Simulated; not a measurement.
# Sr4Sn2S8, a composed functional: a self-consistent calculation at fixed positions

Program: an electronic-structure code (development build), plane waves with its own PAW datasets. The cell is a slab in vacuum. It was generated, and needn't be a real material.

## Input

Lengths are in Å, energies in eV and positions fractional. Keys for the starting density, mixing and convergence are left out.

```yaml
crystal:
  lattice:
    - [9.841456, 0.0, 0.0]
    - [-0.060437, 6.314341, 0.0]
    - [0.0, 0.0, 15.025995]
  atoms:
    - { symbol: Sr, position: [0.990492, 0.073552, 0.10814] }
    - { symbol: Sr, position: [0.494388, 0.093939, 0.107556] }
    - { symbol: Sr, position: [0.760937, 0.197171, 0.370365] }
    - { symbol: Sr, position: [0.229714, 0.660039, 0.214092] }
    - { symbol: Sn, position: [0.752896, 0.744131, 0.212554] }
    - { symbol: Sn, position: [0.242922, 0.112633, 0.382145] }
    - { symbol: S, position: [0.941489, 0.852485, 0.286979] }
    - { symbol: S, position: [0.068934, 0.580098, 0.062382] }
    - { symbol: S, position: [0.539331, 0.871462, 0.27491] }
    - { symbol: S, position: [0.425645, 0.575316, 0.062956] }
    - { symbol: S, position: [0.754327, 0.352127, 0.183935] }
    - { symbol: S, position: [0.25203, 0.225172, 0.237445] }
    - { symbol: S, position: [0.759548, 0.910079, 0.057239] }
    - { symbol: S, position: [0.241872, 0.06541, 0.012384] }
kpoints:
  mp_grid: { grid: [2, 3, 1], shift: [0.0, 0.5, 0.0] }
magnetization:
  spin_polarized: false
scf:
  occupations: { method: fermi_dirac }
  lower_state_search: "off"
hamiltonian:
  pseudopotentials: { kind: paw }
  xc: { exchange: b88, correlation: lyp }
basis:
  ecutwfc: 420
```

## Result

- Free energy: -33571.6993 eV per cell, -2397.9785 eV per atom (its zero depends on the PAW datasets)
- Energy extrapolated to zero smearing: -33571.5028 eV per cell
- Valence electrons: 116
- k-points at the start of the run: 4
- Spin: not polarised

Electrons near each atom are the smooth valence density's integral over a sphere (radii in Å: Sr 1.40, Sn 1.40, S 1.32). The spheres may overlap, only waves up to 11 Å⁻¹ are summed, and the values aren't ionic charges.

| Atom | Electrons |
|---|---|
| Sr 1 | 8.09 |
| Sr 2 | 8.02 |
| Sr 3 | 7.94 |
| Sr 4 | 8.05 |
| Sn 5 | 12.39 |
| Sn 6 | 12.20 |
| S 7 | 5.42 |
| S 8 | 5.04 |
| S 9 | 5.29 |
| S 10 | 5.00 |
| S 11 | 5.25 |
| S 12 | 5.39 |
| S 13 | 5.30 |
| S 14 | 5.04 |

Long-wave Fourier components of the smooth valence density, as its integral over the cell times exp(-iG·r), in electrons:

| h k l | d, Å | Re | Im |
|---|---|---|---|
| 0 0 1 | 15.026 | 26.8 | -80.1 |
| 1 0 0 | 9.841 | 3.13 | -1.62 |
| 1 0 1 | 8.232 | 4.19 | -0.75 |
| 1 0 -1 | 8.232 | -4.50 | 3.31 |
| 0 0 2 | 7.513 | -16.6 | -17.6 |
| 0 1 0 | 6.314 | 24.9 | -0.11 |
| 1 0 2 | 5.972 | 7.40 | -10.1 |
| 1 0 -2 | 5.972 | -7.59 | -11.6 |
| 0 1 1 | 5.821 | 2.71 | -4.58 |
| 0 1 -1 | 5.821 | -5.07 | 24.5 |
| 1 -1 0 | 5.338 | 11.8 | -2.37 |
| 1 1 0 | 5.292 | -11.0 | 0.30 |
| 1 -1 1 | 5.030 | 0.62 | -2.71 |
| 1 -1 -1 | 5.030 | 2.00 | 13.6 |

This state isn't known to be the ground state.
